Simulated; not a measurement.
# Se4H3, r2SCAN: a self-consistent calculation at fixed positions

Program: an electronic-structure code (development build), plane waves with its own PAW datasets. The cell is a known structure type with other elements put in, at an estimated volume, with no exact symmetry. It was generated, and needn't be a real material.

## Input

Lengths are in Å, energies in eV and positions fractional. Keys for the starting density, mixing and convergence are left out.

```yaml
crystal:
  lattice:
    - [-0.02825652, 3.52549843, -0.04469172]
    - [5.9413596, -0.04933138, 0.18656247]
    - [-2.99722149, 1.85869989, -5.64277277]
  atoms:
    - { symbol: Se, position: [0.821633, 0.506752, 0.287869] }
    - { symbol: Se, position: [0.155122, 0.497238, 0.754866] }
    - { symbol: H, position: [0.281768, 0.811664, 0.58011] }
    - { symbol: H, position: [0.71605, 0.19559, 0.468692] }
    - { symbol: Se, position: [0.560116, 0.949844, 0.194645] }
    - { symbol: Se, position: [0.570796, 0.054189, 0.783678] }
    - { symbol: H, position: [0.598872, 0.482347, 0.010797] }
kpoints:
  mp_grid: { grid: [5, 4, 3], shift: [0.5, 0.5, 0.5] }
magnetization:
  spin_polarized: false
scf:
  occupations: { method: fermi_dirac }
  lower_state_search: "off"
hamiltonian:
  pseudopotentials: { kind: paw }
  xc: r2scan
basis:
  ecutwfc: 500
```

## Result

- Free energy: -21953.3686 eV per cell, -3136.1955 eV per atom (its zero depends on the PAW datasets)
- Energy extrapolated to zero smearing: -21953.2865 eV per cell
- Valence electrons: 67
- k-points at the start of the run: 30
- Spin: not polarised

Electrons near each atom are the smooth valence density's integral over a sphere (radii in Å: Se 1.40, H 0.66). The spheres may overlap, only waves up to 11 Å⁻¹ are summed, and the values aren't ionic charges.

| Atom | Electrons |
|---|---|
| Se 1 | 14.63 |
| Se 2 | 14.62 |
| H 3 | 0.47 |
| H 4 | 0.48 |
| Se 5 | 14.64 |
| Se 6 | 14.66 |
| H 7 | 0.46 |

Long-wave Fourier components of the smooth valence density, as its integral over the cell times exp(-iG·r), in electrons:

| h k l | d, Å | Re | Im |
|---|---|---|---|
| 0 0 1 | 5.523 | 4.11 | 1.09 |
| 0 1 -1 | 5.306 | -0.13 | 0.21 |
| 0 1 0 | 5.160 | -1.67 | -0.09 |
| 1 0 1 | 3.382 | 12.2 | 1.53 |
| 1 0 0 | 3.333 | -10.3 | 10.3 |
| 0 1 -2 | 3.177 | -1.16 | 8.55 |
| 0 1 1 | 3.084 | 14.1 | 0.37 |
| 1 -1 1 | 3.052 | -16.2 | 0.14 |
| 1 1 0 | 3.010 | -28.2 | 7.36 |
| 0 2 -1 | 2.970 | -7.18 | 0.93 |
| 0 0 2 | 2.761 | -35.2 | 2.64 |
| 1 -1 2 | 2.716 | 31.0 | -7.56 |
| 0 2 -2 | 2.653 | -39.0 | -1.63 |
| 1 1 1 | 2.648 | -26.8 | 5.07 |

This state isn't known to be the ground state.
